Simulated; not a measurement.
# Se3Ge, r2SCAN: a self-consistent calculation at fixed positions

Program: an electronic-structure code (development build), plane waves with its own PAW datasets. The cell is a known structure type with other elements put in, at an estimated volume. It was generated, and needn't be a real material.

## Input

Lengths are in Å, energies in eV and positions fractional. Keys for the starting density, mixing and convergence are left out.

```yaml
crystal:
  lattice:
    - [0.0, 3.79129, 3.79129]
    - [3.79129, 0.0, 3.79129]
    - [3.79129, 3.79129, 0.0]
  atoms:
    - { symbol: Se, position: [0.5, 0.5, 0.5] }
    - { symbol: Se, position: [0.25, 0.25, 0.25] }
    - { symbol: Se, position: [0.75, 0.75, 0.75] }
    - { symbol: Ge, position: [0.0, 0.0, 0.0] }
kpoints:
  mp_grid: { grid: [4, 4, 4], shift: [0.0, 0.0, 0.0] }
magnetization:
  spin_polarized: false
scf:
  occupations: { method: fermi_dirac, width: 0.1196 }
  lower_state_search: "off"
hamiltonian:
  pseudopotentials: { kind: paw }
  xc: r2scan
basis:
  ecutwfc: 500
```

## Result

- Free energy: -20734.0684 eV per cell, -5183.5171 eV per atom (its zero depends on the PAW datasets)
- Energy extrapolated to zero smearing: -20733.9712 eV per cell
- Valence electrons: 62
- k-points at the start of the run: 8
- Spin: not polarised

Electrons near each atom are the smooth valence density's integral over a sphere (radii in Å: Se 1.40, Ge 1.40). The spheres may overlap, only waves up to 11 Å⁻¹ are summed, and the values aren't ionic charges.

| Atom | Electrons |
|---|---|
| Se 1 | 14.53 |
| Se 2 | 14.65 |
| Se 3 | 14.65 |
| Ge 4 | 12.22 |

Long-wave Fourier components of the smooth valence density, as its integral over the cell times exp(-iG·r), in electrons:

| h k l | d, Å | Re | Im |
|---|---|---|---|
| 0 0 1 | 4.378 | -1.77 | 0.00 |
| 0 1 0 | 4.378 | -1.77 | 0.00 |
| 1 0 0 | 4.378 | -1.77 | 0.00 |
| 1 1 1 | 4.378 | -1.77 | 0.00 |
| 0 1 1 | 3.791 | -1.75 | 0.00 |
| 1 0 1 | 3.791 | -1.75 | 0.00 |
| 1 1 0 | 3.791 | -1.75 | 0.00 |
| 1 2 1 | 2.681 | 38.8 | 0.00 |
| 2 1 1 | 2.681 | 38.8 | 0.00 |
| 0 1 -1 | 2.681 | 38.8 | 0.00 |
| 1 0 -1 | 2.681 | 38.8 | 0.00 |
| 1 1 2 | 2.681 | 38.8 | 0.00 |
| 1 -1 0 | 2.681 | 38.8 | 0.00 |
| 0 1 2 | 2.286 | -0.71 | 0.00 |

This state isn't known to be the ground state.
